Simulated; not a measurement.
# Cs2Cr2F8Te, r2SCAN: a self-consistent calculation at fixed positions

Program: an electronic-structure code (development build), plane waves with its own PAW datasets. The cell is a crystal's, with a point defect. It was generated, and needn't be a real material.

## Input

Lengths are in Å, energies in eV and positions fractional. Keys for the starting density, mixing and convergence are left out.

```yaml
crystal:
  lattice:
    - [5.429258, -0.001649, -0.008064]
    - [-0.001649, 5.431067, -0.001062]
    - [-0.009888, -0.001302, 6.670727]
  atoms:
    - { symbol: Cs, position: [0.002523, 0.504876, 0.498324] }
    - { symbol: Cs, position: [0.488175, 0.998511, 0.51382] }
    - { symbol: Cr, position: [0.003335, 0.004131, 0.99644] }
    - { symbol: Cr, position: [0.505783, 0.495812, 0.009158] }
    - { symbol: F, position: [0.274648, 0.220873, 0.999128] }
    - { symbol: F, position: [0.78717, 0.29452, 0.016784] }
    - { symbol: F, position: [0.704483, 0.77953, 0.009967] }
    - { symbol: F, position: [0.233663, 0.718606, 0.000656] }
    - { symbol: F, position: [0.993714, 0.013946, 0.290809] }
    - { symbol: F, position: [0.505039, 0.485357, 0.723732] }
    - { symbol: F, position: [0.993204, 0.988996, 0.722213] }
    - { symbol: F, position: [0.508943, 0.492134, 0.270119] }
    - { symbol: Te, position: [0.407588, 0.954431, 0.98058] }
kpoints:
  mp_grid: { grid: [4, 4, 3], shift: [0.5, 0.0, 0.0] }
magnetization:
  spin_polarized: false
scf:
  occupations: { method: fermi_dirac, width: 0.0878 }
  lower_state_search: "off"
hamiltonian:
  pseudopotentials: { kind: paw }
  xc: r2scan
total_charge: -1
basis:
  ecutwfc: 500
```

## Result

- Free energy: -31590.9569 eV per cell, -2430.0736 eV per atom (its zero depends on the PAW datasets)
- Energy extrapolated to zero smearing: -31590.8384 eV per cell
- Valence electrons: 119
- k-points at the start of the run: 24
- Spin: not polarised

Electrons near each atom are the smooth valence density's integral over a sphere (radii in Å: Cs 1.40, Cr 1.40, F 0.96, Te 1.40). The spheres may overlap, only waves up to 11 Å⁻¹ are summed, and the values aren't ionic charges.

| Atom | Electrons |
|---|---|
| Cs 1 | 6.72 |
| Cs 2 | 6.79 |
| Cr 3 | 14.88 |
| Cr 4 | 15.30 |
| F 5 | 7.19 |
| F 6 | 6.82 |
| F 7 | 6.96 |
| F 8 | 7.20 |
| F 9 | 6.76 |
| F 10 | 6.78 |
| F 11 | 6.80 |
| F 12 | 6.83 |
| Te 13 | 17.37 |

Long-wave Fourier components of the smooth valence density, as its integral over the cell times exp(-iG·r), in electrons:

| h k l | d, Å | Re | Im |
|---|---|---|---|
| 0 0 1 | 6.671 | 47.2 | 0.70 |
| 0 1 0 | 5.431 | 12.3 | 2.33 |
| 1 0 0 | 5.429 | -11.8 | -6.65 |
| 1 0 -1 | 4.217 | -13.3 | -5.47 |
| 0 1 -1 | 4.213 | 11.1 | -0.19 |
| 0 1 1 | 4.211 | 8.47 | 5.74 |
| 1 0 1 | 4.205 | -9.29 | -6.90 |
| 1 -1 0 | 3.841 | 25.1 | -4.07 |
| 1 1 0 | 3.838 | 28.8 | -10.8 |
| 0 0 2 | 3.335 | 37.9 | -0.31 |
| 1 -1 -1 | 3.331 | 10.9 | -0.93 |
| 1 1 -1 | 3.330 | 16.2 | -8.63 |
| 1 -1 1 | 3.326 | 13.8 | -3.62 |
| 1 1 1 | 3.324 | 14.8 | -11.8 |

This state isn't known to be the ground state.
